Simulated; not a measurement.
# La2Co4, HSE06: a self-consistent calculation at fixed positions

Program: an electronic-structure code (development build), plane waves with its own PAW datasets. The cell matches entry 1525161 of the Crystallography Open Database, at 1.042 times its volume per atom.

## Input

Lengths are in Å, energies in eV and positions fractional. Keys for the starting density, mixing and convergence are left out.

```yaml
crystal:
  lattice:
    - [0.0, 3.77588, 3.77588]
    - [3.77588, 0.0, 3.77588]
    - [3.77588, 3.77588, 0.0]
  atoms:
    - { symbol: La, position: [0.0, 0.0, 0.0], spin: 0.0 }
    - { symbol: La, position: [0.25, 0.25, 0.25], spin: 0.0 }
    - { symbol: Co, position: [0.625, 0.625, 0.625], spin: 3.0 }
    - { symbol: Co, position: [0.125, 0.625, 0.625], spin: 3.0 }
    - { symbol: Co, position: [0.625, 0.625, 0.125], spin: 3.0 }
    - { symbol: Co, position: [0.625, 0.125, 0.625], spin: 3.0 }
kpoints:
  mp_grid: { grid: [4, 4, 4], shift: [0, 0, 0] }
magnetization:
  spin_polarized: true
scf:
  occupations: { method: methfessel_paxton, width: 0.012 }
hamiltonian:
  pseudopotentials: { kind: paw }
  xc: hse06
basis:
  ecutwfc: 420
```

## Result

- Free energy: -33005.4413 eV per cell, -5500.9069 eV per atom (its zero depends on the PAW datasets)
- Energy extrapolated to zero smearing: -33005.4413 eV per cell
- Valence electrons: 90
- k-points at the start of the run: 8
- Spin: collinear
- Total spin moment of the cell: about 6.0 μB

Electrons near each atom are the smooth valence density's integral over a sphere (radii in Å: La 1.40, Co 1.39). The spheres may overlap, only waves up to 11 Å⁻¹ are summed, and the values aren't ionic charges. The spin moments are the program's own, from other spheres that don't overlap.

| Atom | Electrons | Spin moment, μB |
|---|---|---|
| La 1 | 8.51 | -0.32 |
| La 2 | 8.51 | -0.32 |
| Co 3 | 16.49 | 1.99 |
| Co 4 | 16.49 | 1.99 |
| Co 5 | 16.49 | 1.99 |
| Co 6 | 16.49 | 1.99 |

Long-wave Fourier components of the smooth valence density, as its integral over the cell times exp(-iG·r), in electrons:

| h k l | d, Å | Re | Im |
|---|---|---|---|
| 0 0 1 | 4.360 | -14.1 | 14.1 |
| 0 1 0 | 4.360 | -14.1 | 14.1 |
| 1 0 0 | 4.360 | -14.1 | 14.1 |
| 1 1 1 | 4.360 | -14.1 | -14.1 |
| 0 1 -1 | 2.670 | 6.34 | 0.00 |
| 1 0 -1 | 2.670 | 6.22 | 0.00 |
| 1 1 2 | 2.670 | 6.34 | 0.00 |
| 1 2 1 | 2.670 | 6.22 | 0.00 |
| 1 -1 0 | 2.670 | 6.34 | 0.00 |
| 2 1 1 | 2.670 | 6.34 | 0.00 |
| 0 1 2 | 2.277 | 17.1 | 17.1 |
| 0 2 1 | 2.277 | 17.1 | 17.1 |
| 1 0 2 | 2.277 | 17.1 | 17.1 |
| 1 1 -1 | 2.277 | 17.1 | -17.1 |

This state isn't known to be the ground state.
